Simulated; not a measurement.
# Al2N2Fe2, HSE06: a self-consistent calculation at fixed positions

Program: an electronic-structure code (development build), plane waves with its own PAW datasets. The cell is a known structure type with other elements put in, at an estimated volume. It was generated, and needn't be a real material.

## Input

Lengths are in Å, energies in eV and positions fractional. Keys for the starting density, mixing and convergence are left out.

```yaml
crystal:
  lattice:
    - [3.48763361, 0.0, 0.0]
    - [0.0, 2.88613427, 0.0]
    - [0.0, 0.0, 6.91237206]
  atoms:
    - { symbol: Al, position: [0.0, 0.0, 0.33] }
    - { symbol: Al, position: [0.5, 0.5, 0.67] }
    - { symbol: "N", position: [0.0, 0.0, 0.95] }
    - { symbol: "N", position: [0.5, 0.5, 0.05] }
    - { symbol: Fe, position: [0.0, 0.5, 0.1], spin: 4.0 }
    - { symbol: Fe, position: [0.5, 0.0, 0.9], spin: -4.0 }
kpoints:
  mp_grid: { grid: [5, 6, 3], shift: [0, 0, 0] }
magnetization:
  spin_polarized: true
scf:
  occupations: { method: fermi_dirac }
hamiltonian:
  pseudopotentials: { kind: paw }
  xc: hse06
basis:
  ecutwfc: 420
```

## Result

- Free energy: -10794.4015 eV per cell, -1799.0669 eV per atom (its zero depends on the PAW datasets)
- Energy extrapolated to zero smearing: -10794.3789 eV per cell
- Valence electrons: 48
- k-points at the start of the run: 24
- Spin: collinear
- Total spin moment of the cell: about 0.0 μB

Electrons near each atom are the smooth valence density's integral over a sphere (radii in Å: Al 1.40, N 1.02, Fe 1.40). The spheres may overlap, only waves up to 11 Å⁻¹ are summed, and the values aren't ionic charges. The spin moments are the program's own, from other spheres that don't overlap.

| Atom | Electrons | Spin moment, μB |
|---|---|---|
| Al 1 | 2.37 | -0.02 |
| Al 2 | 2.37 | 0.02 |
| N 3 | 5.37 | 0.01 |
| N 4 | 5.37 | -0.01 |
| Fe 5 | 18.29 | 1.43 |
| Fe 6 | 18.29 | -1.43 |

Long-wave Fourier components of the smooth valence density, as its integral over the cell times exp(-iG·r), in electrons:

| h k l | d, Å | Re | Im |
|---|---|---|---|
| 0 0 1 | 6.912 | 30.8 | 0.00 |
| 0 0 2 | 3.456 | 12.4 | 0.00 |
| 1 0 1 | 3.114 | 0.00 | -12.8 |
| 1 0 -1 | 3.114 | 0.00 | 12.8 |
| 0 1 1 | 2.663 | 0.00 | 14.3 |
| 0 1 -1 | 2.663 | 0.00 | -14.3 |
| 1 0 2 | 2.455 | 0.00 | -15.6 |
| 1 0 -2 | 2.455 | 0.00 | 15.6 |
| 0 0 3 | 2.304 | -2.98 | 0.00 |
| 1 1 0 | 2.224 | -13.7 | 0.00 |
| 1 -1 0 | 2.224 | -13.7 | 0.00 |
| 0 1 2 | 2.215 | 0.00 | 20.2 |
| 0 1 -2 | 2.215 | 0.00 | -20.2 |
| 1 1 1 | 2.117 | -9.86 | 0.00 |

This state isn't known to be the ground state. A hybrid can settle in a wrong state on a partly filled d or f shell, so these values are doubtful.
